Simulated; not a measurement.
# ErSe2Tl, PBE: a self-consistent calculation at fixed positions

Program: an electronic-structure code (development build), plane waves with its own PAW datasets. The cell is a known structure type with other elements put in, then strained and with its atoms displaced. It was generated, and needn't be a real material.

## Input

Lengths are in Å, energies in eV and positions fractional. Keys for the starting density, mixing and convergence are left out.

```yaml
crystal:
  lattice:
    - [2.140966, 3.713977, -0.017149]
    - [-2.011279, 3.639102, 0.006108]
    - [-0.087149, -2.463064, 7.822815]
  atoms:
    - { symbol: Er, position: [0.989649, 0.019921, 0.999277] }
    - { symbol: Se, position: [0.289241, 0.263924, 0.816789] }
    - { symbol: Se, position: [0.751706, 0.727392, 0.188999] }
    - { symbol: Tl, position: [0.512419, 0.485478, 0.494743] }
kpoints:
  mp_grid: { grid: [5, 5, 3], shift: [0.0, 0.0, 0.5] }
magnetization:
  spin_polarized: false
scf:
  occupations: { method: fermi_dirac }
  lower_state_search: "off"
hamiltonian:
  pseudopotentials: { kind: paw }
  xc: pbe
basis:
  ecutwfc: 420
```

## Result

- Free energy: -34473.1722 eV per cell, -8618.2931 eV per atom (its zero depends on the PAW datasets)
- Energy extrapolated to zero smearing: -34472.8938 eV per cell
- Valence electrons: 67
- k-points at the start of the run: 38
- Spin: not polarised

Electrons near each atom are the smooth valence density's integral over a sphere (radii in Å: Er 1.40, Se 1.40, Tl 1.40). The spheres may overlap, only waves up to 11 Å⁻¹ are summed, and the values aren't ionic charges.

| Atom | Electrons |
|---|---|
| Er 1 | 19.99 |
| Se 2 | 15.06 |
| Se 3 | 15.05 |
| Tl 4 | 11.10 |

Long-wave Fourier components of the smooth valence density, as its integral over the cell times exp(-iG·r), in electrons:

| h k l | d, Å | Re | Im |
|---|---|---|---|
| 0 0 1 | 7.819 | 20.5 | -0.50 |
| 0 0 2 | 3.909 | 7.82 | 1.36 |
| 1 1 -1 | 3.632 | 3.78 | -0.53 |
| 1 0 0 | 3.620 | 5.04 | 2.07 |
| 0 1 0 | 3.524 | 5.00 | -2.80 |
| 1 0 -1 | 3.514 | 0.93 | 2.62 |
| 1 1 0 | 3.504 | 0.64 | 1.51 |
| 0 1 -1 | 3.399 | 0.70 | -2.61 |
| 1 1 -2 | 3.118 | 40.8 | -2.63 |
| 1 0 1 | 3.095 | 41.0 | -2.13 |
| 0 1 1 | 3.054 | 40.8 | -0.73 |
| 1 0 -2 | 2.906 | -5.88 | 3.02 |
| 1 1 1 | 2.889 | -5.02 | 0.42 |
| 0 1 -2 | 2.825 | -5.91 | -2.90 |

This state isn't known to be the ground state.
